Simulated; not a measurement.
# CeAuGa3, PBE: a self-consistent calculation at fixed positions

Program: an electronic-structure code (development build), plane waves with its own PAW datasets. The cell is a known structure type with other elements put in, then strained and with its atoms displaced. It was generated, and needn't be a real material.

## Input

Lengths are in Å, energies in eV and positions fractional. Keys for the starting density, mixing and convergence are left out.

```yaml
crystal:
  lattice:
    - [0.046169, 4.375889, 0.097689]
    - [4.357382, 0.046169, -0.031979]
    - [2.241054, 2.09104, -5.358438]
  atoms:
    - { symbol: Ce, position: [0.13689, 0.17408, 0.707605] }
    - { symbol: Au, position: [0.512091, 0.485434, 0.953879] }
    - { symbol: Ga, position: [0.866486, 0.396224, 0.231655] }
    - { symbol: Ga, position: [0.380443, 0.902076, 0.221949] }
    - { symbol: Ga, position: [0.788765, 0.757953, 0.466907] }
kpoints:
  mp_grid: { grid: [5, 5, 4], shift: [0.5, 0.5, 0.5] }
magnetization:
  spin_polarized: false
scf:
  occupations: { method: fermi_dirac }
  lower_state_search: "off"
hamiltonian:
  pseudopotentials: { kind: paw }
  xc: pbe
basis:
  ecutwfc: 420
```

## Result

- Free energy: -31076.4622 eV per cell, -6215.2924 eV per atom (its zero depends on the PAW datasets)
- Energy extrapolated to zero smearing: -31076.3246 eV per cell
- Valence electrons: 70
- k-points at the start of the run: 50
- Spin: not polarised

Electrons near each atom are the smooth valence density's integral over a sphere (radii in Å: Ce 1.40, Au 1.40, Ga 1.40). The spheres may overlap, only waves up to 11 Å⁻¹ are summed, and the values aren't ionic charges.

| Atom | Electrons |
|---|---|
| Ce 1 | 9.26 |
| Au 2 | 18.01 |
| Ga 3 | 12.14 |
| Ga 4 | 12.20 |
| Ga 5 | 12.27 |

Long-wave Fourier components of the smooth valence density, as its integral over the cell times exp(-iG·r), in electrons:

| h k l | d, Å | Re | Im |
|---|---|---|---|
| 0 0 1 | 5.387 | 5.41 | -11.9 |
| 1 0 0 | 4.116 | -8.11 | 6.73 |
| 0 1 1 | 4.060 | -6.56 | -11.0 |
| 0 1 0 | 4.017 | -10.5 | 2.80 |
| 1 0 1 | 3.989 | -10.5 | -7.68 |
| 1 1 1 | 3.120 | 6.95 | 2.22 |
| 1 -1 0 | 3.053 | 7.04 | -5.62 |
| 1 0 -1 | 2.838 | -19.0 | -6.52 |
| 0 1 2 | 2.792 | -14.5 | 3.02 |
| 0 1 -1 | 2.750 | -15.8 | -6.68 |
| 1 1 0 | 2.725 | -1.44 | -17.8 |
| 1 0 2 | 2.716 | -14.6 | 4.69 |
| 1 -1 -1 | 2.705 | 1.75 | -22.2 |
| 0 0 2 | 2.693 | -2.85 | 2.50 |

This state isn't known to be the ground state.
